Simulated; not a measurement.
# Cu4As4S3Se, PBE: a self-consistent calculation at fixed positions

Program: an electronic-structure code (development build), plane waves with its own PAW datasets. The cell is a crystal's, with a point defect. It was generated, and needn't be a real material.

## Input

Lengths are in Å, energies in eV and positions fractional. Keys for the starting density, mixing and convergence are left out.

```yaml
crystal:
  lattice:
    - [11.388905, -0.00452, 0.001818]
    - [-0.002173, 5.474423, 0.001882]
    - [0.000601, 0.001293, 3.761807]
  atoms:
    - { symbol: Cu, position: [0.331117, 0.406761, 0.31583] }
    - { symbol: Cu, position: [0.667071, 0.603253, 0.768137] }
    - { symbol: Cu, position: [0.184955, 0.94685, 0.672999] }
    - { symbol: Cu, position: [0.839954, 0.101721, 0.229427] }
    - { symbol: As, position: [0.477948, 0.126209, 0.239199] }
    - { symbol: As, position: [0.510594, 0.86702, 0.673441] }
    - { symbol: As, position: [0.997061, 0.670938, 0.710204] }
    - { symbol: As, position: [0.98709, 0.315193, 0.132038] }
    - { symbol: S, position: [0.180427, 0.154753, 0.286446] }
    - { symbol: S, position: [0.825916, 0.839676, 0.686429] }
    - { symbol: Se, position: [0.329119, 0.635525, 0.725213] }
    - { symbol: S, position: [0.665809, 0.343017, 0.228849] }
kpoints:
  mp_grid: { grid: [2, 4, 5], shift: [0.5, 0.0, 0.0] }
magnetization:
  spin_polarized: false
scf:
  occupations: { method: fermi_dirac, width: 0.034 }
  lower_state_search: "off"
hamiltonian:
  pseudopotentials: { kind: paw }
  xc: pbe
basis:
  ecutwfc: 420
```

## Result

- Free energy: -54098.7778 eV per cell, -4508.2315 eV per atom (its zero depends on the PAW datasets)
- Energy extrapolated to zero smearing: -54098.7742 eV per cell
- Valence electrons: 170
- k-points at the start of the run: 20
- Spin: not polarised

Electrons near each atom are the smooth valence density's integral over a sphere (radii in Å: Cu 1.40, As 1.40, S 1.32, Se 1.40). The spheres may overlap, only waves up to 11 Å⁻¹ are summed, and the values aren't ionic charges.

| Atom | Electrons |
|---|---|
| Cu 1 | 19.35 |
| Cu 2 | 18.79 |
| Cu 3 | 19.15 |
| Cu 4 | 18.95 |
| As 5 | 14.30 |
| As 6 | 14.33 |
| As 7 | 14.07 |
| As 8 | 14.18 |
| S 9 | 5.92 |
| S 10 | 5.55 |
| Se 11 | 15.57 |
| S 12 | 5.34 |

Long-wave Fourier components of the smooth valence density, as its integral over the cell times exp(-iG·r), in electrons:

| h k l | d, Å | Re | Im |
|---|---|---|---|
| 1 0 0 | 11.389 | -6.12 | -9.88 |
| 2 0 0 | 5.694 | -1.50 | 15.2 |
| 0 1 0 | 5.474 | 1.77 | 2.81 |
| 1 -1 0 | 4.936 | 5.80 | 9.34 |
| 1 1 0 | 4.933 | 7.83 | -5.70 |
| 2 -1 0 | 3.948 | -11.8 | -1.69 |
| 2 1 0 | 3.945 | 23.9 | -7.63 |
| 3 0 0 | 3.796 | 10.8 | 10.4 |
| 0 0 1 | 3.762 | -13.2 | 9.33 |
| 1 0 1 | 3.572 | 14.8 | 13.2 |
| 1 0 -1 | 3.572 | 3.50 | 20.9 |
| 2 0 1 | 3.139 | 44.5 | -5.87 |
| 2 0 -1 | 3.138 | -28.0 | 5.72 |
| 3 -1 0 | 3.121 | -80.7 | -7.40 |

This state isn't known to be the ground state.
